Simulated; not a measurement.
# Ho2P2O8, PBE +U: a self-consistent calculation at fixed positions

Program: an electronic-structure code (development build), plane waves with its own PAW datasets. The cell is strained, with displaced atoms. It was generated, and needn't be a real material.

## Input

Lengths are in Å, energies in eV and positions fractional. Keys for the starting density, mixing and convergence are left out.

```yaml
crystal:
  lattice:
    - [-3.601311, 3.459421, 3.035494]
    - [3.410315, -3.489993, 2.852151]
    - [3.477204, 3.365887, -3.070434]
  atoms:
    - { symbol: Ho, position: [0.891258, 0.16701, 0.761393], spin: 4.0 }
    - { symbol: Ho, position: [0.092663, 0.840847, 0.214267], spin: -4.0 }
    - { symbol: P, position: [0.608721, 0.365191, 0.233849] }
    - { symbol: P, position: [0.387695, 0.657262, 0.762173] }
    - { symbol: O, position: [0.311991, 0.211484, 0.082986] }
    - { symbol: O, position: [0.233778, 0.655587, 0.922159] }
    - { symbol: O, position: [0.650134, 0.231208, 0.442539] }
    - { symbol: O, position: [0.222899, 0.295099, 0.563019] }
    - { symbol: O, position: [0.730869, 0.783272, 0.935176] }
    - { symbol: O, position: [0.766617, 0.71886, 0.415458] }
    - { symbol: O, position: [0.346682, 0.776492, 0.557351] }
    - { symbol: O, position: [0.824502, 0.399163, 0.113064] }
kpoints:
  mp_grid: { grid: [4, 4, 4], shift: [0.5, 0.5, 0.5] }
magnetization:
  spin_polarized: true
scf:
  occupations: { method: fermi_dirac }
hamiltonian:
  pseudopotentials: { kind: paw }
  xc: pbe
  hubbard:
    sites: [{ species: Ho, l: f, u_eff: 6.47 }]
    projectors: all-electron-ortho-atomic
basis:
  ecutwfc: 420
```

## Result

- Free energy: -28699.7239 eV per cell, -2391.6437 eV per atom (its zero depends on the PAW datasets)
- Energy extrapolated to zero smearing: -28699.7239 eV per cell
- Valence electrons: 100
- k-points at the start of the run: 32
- Spin: collinear
- Total spin moment of the cell: about 0.0 μB

Electrons near each atom are the smooth valence density's integral over a sphere (radii in Å: Ho 1.40, P 1.39, O 0.95). The spheres may overlap, only waves up to 11 Å⁻¹ are summed, and the values aren't ionic charges. The spin moments are the program's own, from other spheres that don't overlap.

| Atom | Electrons | Spin moment, μB |
|---|---|---|
| Ho 1 | 18.87 | 3.93 |
| Ho 2 | 19.22 | -3.88 |
| P 3 | 10.49 | 0.00 |
| P 4 | 9.68 | 0.00 |
| O 5 | 6.19 | 0.00 |
| O 6 | 6.05 | 0.00 |
| O 7 | 5.90 | 0.00 |
| O 8 | 5.84 | 0.00 |
| O 9 | 5.92 | 0.00 |
| O 10 | 5.89 | 0.00 |
| O 11 | 5.94 | 0.00 |
| O 12 | 5.99 | 0.00 |

Long-wave Fourier components of the smooth valence density, as its integral over the cell times exp(-iG·r), in electrons:

| h k l | d, Å | Re | Im |
|---|---|---|---|
| 1 -1 0 | 4.933 | -2.75 | -1.20 |
| 0 0 1 | 4.755 | 4.00 | -1.89 |
| 1 0 -1 | 4.617 | 14.9 | -0.27 |
| 0 1 -1 | 4.480 | -16.1 | 3.11 |
| 1 0 0 | 4.427 | 17.8 | 1.12 |
| 0 1 0 | 4.332 | 7.75 | 1.18 |
| 1 -1 -1 | 3.437 | 40.6 | -0.89 |
| 1 -1 1 | 3.411 | -39.5 | -5.96 |
| 1 1 -1 | 2.939 | -6.89 | -1.61 |
| 2 -1 -1 | 2.815 | 5.67 | 0.04 |
| 2 -1 0 | 2.763 | -7.08 | 0.21 |
| 1 0 -2 | 2.760 | -6.49 | 0.41 |
| 0 1 -2 | 2.724 | -4.80 | 3.45 |
| 1 -2 1 | 2.723 | -3.89 | -3.74 |

This state isn't known to be the ground state. An open f shell has many self-consistent states, and a run often ends in a higher one.
